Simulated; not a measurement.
# Pd4As4S4, PBE: a self-consistent calculation at fixed positions

Program: an electronic-structure code (development build), plane waves with its own PAW datasets. The cell is a known structure type with other elements put in, then strained and with its atoms displaced. It was generated, and needn't be a real material.

## Input

Lengths are in Å, energies in eV and positions fractional. Keys for the starting density, mixing and convergence are left out.

```yaml
crystal:
  lattice:
    - [5.946149, 0.017275, -0.024247]
    - [0.017275, 5.926334, 0.024487]
    - [-0.024247, 0.024487, 5.995597]
  atoms:
    - { symbol: Pd, position: [0.989515, 0.993948, 0.999] }
    - { symbol: Pd, position: [0.514919, 0.004045, 0.479882] }
    - { symbol: Pd, position: [0.501329, 0.505864, 0.004895] }
    - { symbol: Pd, position: [0.001067, 0.489331, 0.508834] }
    - { symbol: As, position: [0.60298, 0.604051, 0.613444] }
    - { symbol: As, position: [0.891904, 0.382864, 0.102521] }
    - { symbol: As, position: [0.107407, 0.880758, 0.390948] }
    - { symbol: As, position: [0.386959, 0.11376, 0.886439] }
    - { symbol: S, position: [0.378135, 0.388275, 0.386136] }
    - { symbol: S, position: [0.111185, 0.623417, 0.891002] }
    - { symbol: S, position: [0.897941, 0.114739, 0.597945] }
    - { symbol: S, position: [0.615986, 0.887357, 0.109376] }
kpoints:
  mp_grid: { grid: [3, 3, 3], shift: [0.0, 0.5, 0.0] }
magnetization:
  spin_polarized: false
scf:
  occupations: { method: fermi_dirac }
  lower_state_search: "off"
hamiltonian:
  pseudopotentials: { kind: paw }
  xc: pbe
basis:
  ecutwfc: 420
```

## Result

- Free energy: -50928.2066 eV per cell, -4244.0172 eV per atom (its zero depends on the PAW datasets)
- Energy extrapolated to zero smearing: -50928.1108 eV per cell
- Valence electrons: 156
- k-points at the start of the run: 14
- Spin: not polarised

Electrons near each atom are the smooth valence density's integral over a sphere (radii in Å: Pd 1.40, As 1.40, S 1.32). The spheres may overlap, only waves up to 11 Å⁻¹ are summed, and the values aren't ionic charges.

| Atom | Electrons |
|---|---|
| Pd 1 | 17.51 |
| Pd 2 | 17.43 |
| Pd 3 | 17.48 |
| Pd 4 | 17.50 |
| As 5 | 14.08 |
| As 6 | 14.09 |
| As 7 | 14.12 |
| As 8 | 14.02 |
| S 9 | 5.41 |
| S 10 | 5.40 |
| S 11 | 5.46 |
| S 12 | 5.45 |

Long-wave Fourier components of the smooth valence density, as its integral over the cell times exp(-iG·r), in electrons:

| h k l | d, Å | Re | Im |
|---|---|---|---|
| 0 0 1 | 5.995 | 0.34 | -0.92 |
| 1 0 0 | 5.946 | 0.54 | 1.61 |
| 0 1 0 | 5.926 | -0.43 | -0.56 |
| 1 0 -1 | 4.239 | -0.42 | 13.6 |
| 0 1 1 | 4.232 | 0.63 | -16.2 |
| 1 1 0 | 4.210 | 1.34 | -13.2 |
| 1 0 1 | 4.205 | 0.48 | -12.7 |
| 0 1 -1 | 4.197 | -0.25 | -11.1 |
| 1 -1 0 | 4.185 | 0.37 | -12.4 |
| 1 -1 -1 | 3.450 | 25.0 | -9.66 |
| 1 1 1 | 3.445 | 26.7 | -7.96 |
| 1 1 -1 | 3.445 | 24.0 | 6.15 |
| 1 -1 1 | 3.413 | 27.1 | 7.82 |
| 0 0 2 | 2.998 | 55.9 | 1.38 |

This state isn't known to be the ground state.
